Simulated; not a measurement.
# LuKS2, PBE: a self-consistent calculation at fixed positions

Program: an electronic-structure code (development build), plane waves with its own PAW datasets. The cell is strained, with displaced atoms. It was generated, and needn't be a real material.

## Input

Lengths are in Å, energies in eV and positions fractional. Keys for the starting density, mixing and convergence are left out.

```yaml
crystal:
  lattice:
    - [3.940511, 0.007875, 0.023201]
    - [-1.963435, 3.434412, -0.019387]
    - [-1.925151, 1.12558, 7.152617]
  atoms:
    - { symbol: Lu, position: [0.481161, 0.506636, 0.496325] }
    - { symbol: K, position: [0.001746, 0.999891, 0.005104] }
    - { symbol: S, position: [0.20242, 0.75691, 0.701263] }
    - { symbol: S, position: [0.794974, 0.225401, 0.302996] }
kpoints:
  mp_grid: { grid: [5, 5, 3], shift: [0.0, 0.0, 0.0] }
magnetization:
  spin_polarized: false
scf:
  occupations: { method: fermi_dirac }
  lower_state_search: "off"
hamiltonian:
  pseudopotentials: { kind: paw }
  xc: pbe
basis:
  ecutwfc: 420
```

## Result

- Free energy: -18081.6329 eV per cell, -4520.4082 eV per atom (its zero depends on the PAW datasets)
- Energy extrapolated to zero smearing: -18081.6329 eV per cell
- Valence electrons: 46
- k-points at the start of the run: 38
- Spin: not polarised

Electrons near each atom are the smooth valence density's integral over a sphere (radii in Å: Lu 1.40, K 1.40, S 1.32). The spheres may overlap, only waves up to 11 Å⁻¹ are summed, and the values aren't ionic charges.

| Atom | Electrons |
|---|---|
| Lu 1 | 22.88 |
| K 2 | 7.88 |
| S 3 | 5.42 |
| S 4 | 5.46 |

Long-wave Fourier components of the smooth valence density, as its integral over the cell times exp(-iG·r), in electrons:

| h k l | d, Å | Re | Im |
|---|---|---|---|
| 0 0 1 | 7.166 | -18.4 | -0.71 |
| 0 0 2 | 3.583 | 18.9 | 0.65 |
| 0 1 0 | 3.398 | -12.0 | 0.80 |
| 1 0 0 | 3.386 | -10.6 | -2.20 |
| 1 -1 -1 | 3.364 | -12.9 | -2.37 |
| 0 1 1 | 3.271 | 17.4 | -0.77 |
| 1 -1 0 | 3.265 | 17.5 | 3.09 |
| 1 0 -1 | 3.256 | 17.1 | 1.70 |
| 0 1 -1 | 2.902 | 26.4 | -0.60 |
| 1 0 1 | 2.899 | 25.7 | 2.13 |
| 1 -1 -2 | 2.865 | 26.3 | 2.04 |
| 1 -1 1 | 2.690 | -8.44 | -3.31 |
| 0 1 2 | 2.679 | -9.28 | -0.28 |
| 1 0 -2 | 2.668 | -9.98 | -0.88 |

This state isn't known to be the ground state.
